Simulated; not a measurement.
# Cu3O7HoBa2, PBE: a self-consistent calculation at fixed positions

Program: an electronic-structure code (development build), plane waves with its own PAW datasets. The cell is a known structure type with other elements put in, then strained and with its atoms displaced. It was generated, and needn't be a real material.

## Input

Lengths are in Å, energies in eV and positions fractional. Keys for the starting density, mixing and convergence are left out.

```yaml
crystal:
  lattice:
    - [3.683485, 0.015311, -0.087469]
    - [0.015533, 3.728176, -0.017503]
    - [-0.266586, -0.052581, 11.313177]
  atoms:
    - { symbol: Cu, position: [0.005999, 0.996995, 0.999431] }
    - { symbol: O, position: [0.997648, 0.49368, 0.000361] }
    - { symbol: Ho, position: [0.495756, 0.509358, 0.500664] }
    - { symbol: O, position: [0.499095, 0.997498, 0.361668] }
    - { symbol: O, position: [0.503367, 0.000236, 0.641338] }
    - { symbol: O, position: [0.990581, 0.501788, 0.356967] }
    - { symbol: O, position: [0.004806, 0.493412, 0.645637] }
    - { symbol: Cu, position: [0.00192, 0.001317, 0.350095] }
    - { symbol: Cu, position: [0.9982, 0.002259, 0.648808] }
    - { symbol: O, position: [0.994893, 0.997784, 0.165443] }
    - { symbol: O, position: [0.006862, 0.996229, 0.835262] }
    - { symbol: Ba, position: [0.50048, 0.504212, 0.18267] }
    - { symbol: Ba, position: [0.495505, 0.502503, 0.816835] }
kpoints:
  mp_grid: { grid: [5, 5, 2], shift: [0.5, 0.0, 0.0] }
magnetization:
  spin_polarized: false
scf:
  occupations: { method: fermi_dirac }
  lower_state_search: "off"
hamiltonian:
  pseudopotentials: { kind: paw }
  xc: pbe
basis:
  ecutwfc: 420
```

## Result

- Free energy: -47066.7544 eV per cell, -3620.5196 eV per atom (its zero depends on the PAW datasets)
- Energy extrapolated to zero smearing: -47066.3876 eV per cell
- Valence electrons: 140
- k-points at the start of the run: 26
- Spin: not polarised

Electrons near each atom are the smooth valence density's integral over a sphere (radii in Å: Cu 1.40, O 0.95, Ho 1.40, Ba 1.40). The spheres may overlap, only waves up to 11 Å⁻¹ are summed, and the values aren't ionic charges.

| Atom | Electrons |
|---|---|
| Cu 1 | 19.62 |
| O 2 | 5.68 |
| Ho 3 | 19.01 |
| O 4 | 5.74 |
| O 5 | 5.75 |
| O 6 | 5.73 |
| O 7 | 5.74 |
| Cu 8 | 19.91 |
| Cu 9 | 19.93 |
| O 10 | 5.69 |
| O 11 | 5.69 |
| Ba 12 | 7.55 |
| Ba 13 | 7.55 |

Long-wave Fourier components of the smooth valence density, as its integral over the cell times exp(-iG·r), in electrons:

| h k l | d, Å | Re | Im |
|---|---|---|---|
| 0 0 1 | 11.303 | -18.9 | 0.19 |
| 0 0 2 | 5.652 | 10.7 | -0.04 |
| 0 0 3 | 3.768 | 33.3 | 0.18 |
| 0 1 0 | 3.728 | 26.8 | 0.96 |
| 1 0 0 | 3.680 | 36.9 | -0.89 |
| 0 1 -1 | 3.550 | 7.91 | -0.30 |
| 1 0 -1 | 3.549 | 18.3 | -0.20 |
| 0 1 1 | 3.531 | 8.58 | -0.44 |
| 1 0 1 | 3.452 | 18.9 | -0.42 |
| 1 0 -2 | 3.153 | -3.87 | -0.98 |
| 0 1 -2 | 3.125 | -11.3 | 0.64 |
| 0 1 2 | 3.099 | -12.0 | 1.05 |
| 1 0 2 | 3.019 | -3.07 | -0.63 |
| 0 0 4 | 2.826 | -12.7 | 0.21 |

This state isn't known to be the ground state.
